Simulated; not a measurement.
# RbO8AuSe2, PBE: a self-consistent calculation at fixed positions

Program: an electronic-structure code (development build), plane waves with its own PAW datasets. The cell is disordered. It was generated, and needn't be a real material.

## Input

Lengths are in Å, energies in eV and positions fractional. Keys for the starting density, mixing and convergence are left out.

```yaml
crystal:
  lattice:
    - [6.214142, -1.308548, -0.105774]
    - [-0.863972, 6.012903, -1.74864]
    - [0.306085, -0.945767, 5.50951]
  atoms:
    - { symbol: Rb, position: [0.352605, 0.284096, 0.371478] }
    - { symbol: O, position: [0.703916, 0.008975, 0.746094] }
    - { symbol: O, position: [0.349163, 0.722544, 0.072954] }
    - { symbol: Au, position: [0.783669, 0.95923, 0.133322] }
    - { symbol: O, position: [0.688268, 0.514627, 0.851655] }
    - { symbol: O, position: [0.793764, 0.7142, 0.525325] }
    - { symbol: O, position: [0.026558, 0.730912, 0.151806] }
    - { symbol: O, position: [0.789786, 0.248533, 0.595821] }
    - { symbol: Se, position: [0.055732, 0.329207, 0.919807] }
    - { symbol: Se, position: [0.195518, 0.882556, 0.708796] }
    - { symbol: O, position: [0.496244, 0.896069, 0.438292] }
    - { symbol: O, position: [0.956992, 0.475926, 0.443928] }
kpoints:
  mp_grid: { grid: [3, 4, 4], shift: [0.5, 0.0, 0.5] }
magnetization:
  spin_polarized: false
scf:
  occupations: { method: methfessel_paxton, width: 0.1037 }
  lower_state_search: "off"
hamiltonian:
  pseudopotentials: { kind: paw }
  xc: pbe
basis:
  ecutwfc: 420
```

## Result

- Free energy: -31863.3283 eV per cell, -2655.2774 eV per atom (its zero depends on the PAW datasets)
- Energy extrapolated to zero smearing: -31863.3292 eV per cell
- Valence electrons: 108
- k-points at the start of the run: 24
- Spin: not polarised

Electrons near each atom are the smooth valence density's integral over a sphere (radii in Å: Rb 1.40, O 0.95, Au 1.40, Se 1.40). The spheres may overlap, only waves up to 11 Å⁻¹ are summed, and the values aren't ionic charges.

| Atom | Electrons |
|---|---|
| Rb 1 | 7.45 |
| O 2 | 5.28 |
| O 3 | 5.23 |
| Au 4 | 17.47 |
| O 5 | 5.22 |
| O 6 | 5.18 |
| O 7 | 5.23 |
| O 8 | 5.23 |
| Se 9 | 14.48 |
| Se 10 | 14.43 |
| O 11 | 5.26 |
| O 12 | 5.26 |

Long-wave Fourier components of the smooth valence density, as its integral over the cell times exp(-iG·r), in electrons:

| h k l | d, Å | Re | Im |
|---|---|---|---|
| 1 0 0 | 5.985 | 18.4 | 9.40 |
| 0 1 0 | 5.362 | 13.8 | 8.05 |
| 0 0 1 | 5.009 | 5.74 | 6.08 |
| 0 1 -1 | 4.896 | -4.48 | 1.10 |
| 1 -1 0 | 4.864 | -8.77 | 12.2 |
| 1 -1 1 | 4.271 | 16.2 | 11.1 |
| 1 0 -1 | 4.010 | 3.90 | -4.85 |
| 1 0 1 | 3.692 | 16.1 | 5.19 |
| 1 1 0 | 3.469 | -5.49 | 0.37 |
| 1 1 -1 | 3.441 | -17.4 | -6.97 |
| 2 -1 0 | 3.077 | -19.4 | 9.41 |
| 1 -2 1 | 3.074 | 17.0 | -17.3 |
| 0 1 1 | 3.049 | 4.48 | -2.18 |
| 1 -1 -1 | 3.022 | -3.22 | 25.1 |

This state isn't known to be the ground state.
